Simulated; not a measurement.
# P10Er2, a composed functional: a self-consistent calculation at fixed positions

Program: an electronic-structure code (development build), plane waves with its own PAW datasets. The cell is a known structure type with other elements put in, then strained and with its atoms displaced. It was generated, and needn't be a real material.

## Input

Lengths are in Å, energies in eV and positions fractional. Keys for the starting density, mixing and convergence are left out.

```yaml
crystal:
  lattice:
    - [4.938198, 0.053626, -0.030822]
    - [0.102791, 9.102965, -0.011915]
    - [-1.2048, -0.019339, 5.309387]
  atoms:
    - { symbol: P, position: [0.290843, 0.250419, 0.887273] }
    - { symbol: P, position: [0.710722, 0.743637, 0.129237] }
    - { symbol: P, position: [0.388394, 0.597722, 0.032945] }
    - { symbol: P, position: [0.619611, 0.061264, 0.967514] }
    - { symbol: P, position: [0.623237, 0.425826, 0.96951] }
    - { symbol: P, position: [0.354696, 0.900807, 0.057422] }
    - { symbol: P, position: [0.266319, 0.547393, 0.375123] }
    - { symbol: P, position: [0.705129, 0.027041, 0.640411] }
    - { symbol: P, position: [0.712961, 0.466199, 0.5863] }
    - { symbol: P, position: [0.290237, 0.99041, 0.398919] }
    - { symbol: Er, position: [0.020328, 0.233287, 0.3366] }
    - { symbol: Er, position: [0.034983, 0.748277, 0.653064] }
kpoints:
  mp_grid: { grid: [4, 2, 4], shift: [0.0, 0.0, 0.5] }
magnetization:
  spin_polarized: false
scf:
  occupations: { method: fermi_dirac }
  lower_state_search: "off"
hamiltonian:
  pseudopotentials: { kind: paw }
  xc:
    exchange: { pbe: { weight: 1.0, kappa: 0.747, mu: 0.2372 } }
    correlation: { pbe: { weight: 1.0, beta: 0.0682 } }
basis:
  ecutwfc: 420
```

## Result

- Free energy: -31796.0341 eV per cell, -2649.6695 eV per atom (its zero depends on the PAW datasets)
- Energy extrapolated to zero smearing: -31795.4183 eV per cell
- Valence electrons: 94
- k-points at the start of the run: 16
- Spin: not polarised

Electrons near each atom are the smooth valence density's integral over a sphere (radii in Å: P 1.39, Er 1.40). The spheres may overlap, only waves up to 11 Å⁻¹ are summed, and the values aren't ionic charges.

| Atom | Electrons |
|---|---|
| P 1 | 4.52 |
| P 2 | 4.83 |
| P 3 | 5.39 |
| P 4 | 5.21 |
| P 5 | 4.97 |
| P 6 | 5.11 |
| P 7 | 4.64 |
| P 8 | 4.97 |
| P 9 | 4.47 |
| P 10 | 4.90 |
| Er 11 | 19.99 |
| Er 12 | 20.01 |

Long-wave Fourier components of the smooth valence density, as its integral over the cell times exp(-iG·r), in electrons:

| h k l | d, Å | Re | Im |
|---|---|---|---|
| 0 1 0 | 9.101 | 2.11 | 1.48 |
| 0 0 1 | 5.302 | -12.2 | -1.54 |
| 1 0 0 | 4.808 | 21.9 | -6.58 |
| 0 1 -1 | 4.586 | 21.6 | 0.69 |
| 0 1 1 | 4.577 | -23.0 | -1.10 |
| 0 2 0 | 4.551 | -23.7 | -5.18 |
| 1 1 0 | 4.289 | 3.42 | -1.28 |
| 1 -1 0 | 4.215 | -0.75 | -0.06 |
| 1 0 -1 | 4.049 | -21.1 | 3.98 |
| 1 1 -1 | 3.727 | 27.3 | -3.62 |
| 1 -1 -1 | 3.673 | -25.4 | 8.10 |
| 0 2 -1 | 3.457 | 14.6 | 1.68 |
| 0 2 1 | 3.449 | 8.61 | 2.98 |
| 1 2 0 | 3.340 | -35.2 | 3.03 |

This state isn't known to be the ground state.
